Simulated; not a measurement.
# SmNi, a composed functional: a self-consistent calculation at fixed positions

Program: an electronic-structure code (development build), plane waves with its own PAW datasets. The cell is a known structure type with other elements put in, at an estimated volume. It was generated, and needn't be a real material.

## Input

Lengths are in Å, energies in eV and positions fractional. Keys for the starting density, mixing and convergence are left out.

```yaml
crystal:
  lattice:
    - [3.416866, 0.0, 0.0]
    - [0.0, 3.416866, 0.0]
    - [0.0, 0.0, 3.416866]
  atoms:
    - { symbol: Sm, position: [0.5, 0.5, 0.5] }
    - { symbol: Ni, position: [0.0, 0.0, 0.0] }
kpoints:
  mp_grid: { grid: [3, 3, 3], shift: [0, 0, 0] }
magnetization:
  spin_polarized: false
scf:
  occupations: { method: methfessel_paxton, width: 0.1252 }
hamiltonian:
  pseudopotentials: { kind: paw }
  xc: { exchange: pbe, correlation: pbe, exx: { coeff: 0.325 } }
basis:
  ecutwfc: 420
```

## Result

The hybrid ran on the mesh above. Its free energy and density were then corrected to a 5×5×5 mesh, by adding the change that a PBE run showed between the two meshes.

- Free energy: -14076.9017 eV per cell, -7038.4508 eV per atom (its zero depends on the PAW datasets)
- Valence electrons: 34
- Spin: not polarised

Electrons near each atom are the smooth valence density's integral over a sphere (radii in Å: Sm 1.40, Ni 1.38). The spheres may overlap, only waves up to 11 Å⁻¹ are summed, and the values aren't ionic charges.

| Atom | Electrons |
|---|---|
| Sm 1 | 13.84 |
| Ni 2 | 17.59 |

Long-wave Fourier components of the smooth valence density, as the integral over the cell of the density times exp(-iG·r), in electrons:

| h k l | d, Å | Re | Im |
|---|---|---|---|
| 0 0 1 | 3.417 | 4.72 | 0.00 |
| 0 1 0 | 3.417 | 4.72 | 0.00 |
| 1 0 0 | 3.417 | 4.72 | 0.00 |
| 0 1 1 | 2.416 | 19.0 | 0.00 |
| 0 1 -1 | 2.416 | 19.1 | 0.00 |
| 1 0 1 | 2.416 | 19.1 | 0.00 |
| 1 0 -1 | 2.416 | 19.0 | 0.00 |
| 1 1 0 | 2.416 | 19.0 | 0.00 |
| 1 -1 0 | 2.416 | 19.1 | 0.00 |
| 1 1 1 | 1.973 | 5.28 | 0.00 |
| 1 1 -1 | 1.973 | 5.28 | 0.00 |
| 1 -1 1 | 1.973 | 5.22 | 0.00 |
| 1 -1 -1 | 1.973 | 5.28 | 0.00 |
| 0 0 2 | 1.708 | 12.9 | 0.00 |

A later search on this cell and these settings reached a lower state, so the state above isn't the ground state. Spin polarisation was switched off, and a magnetic state may lie much lower.
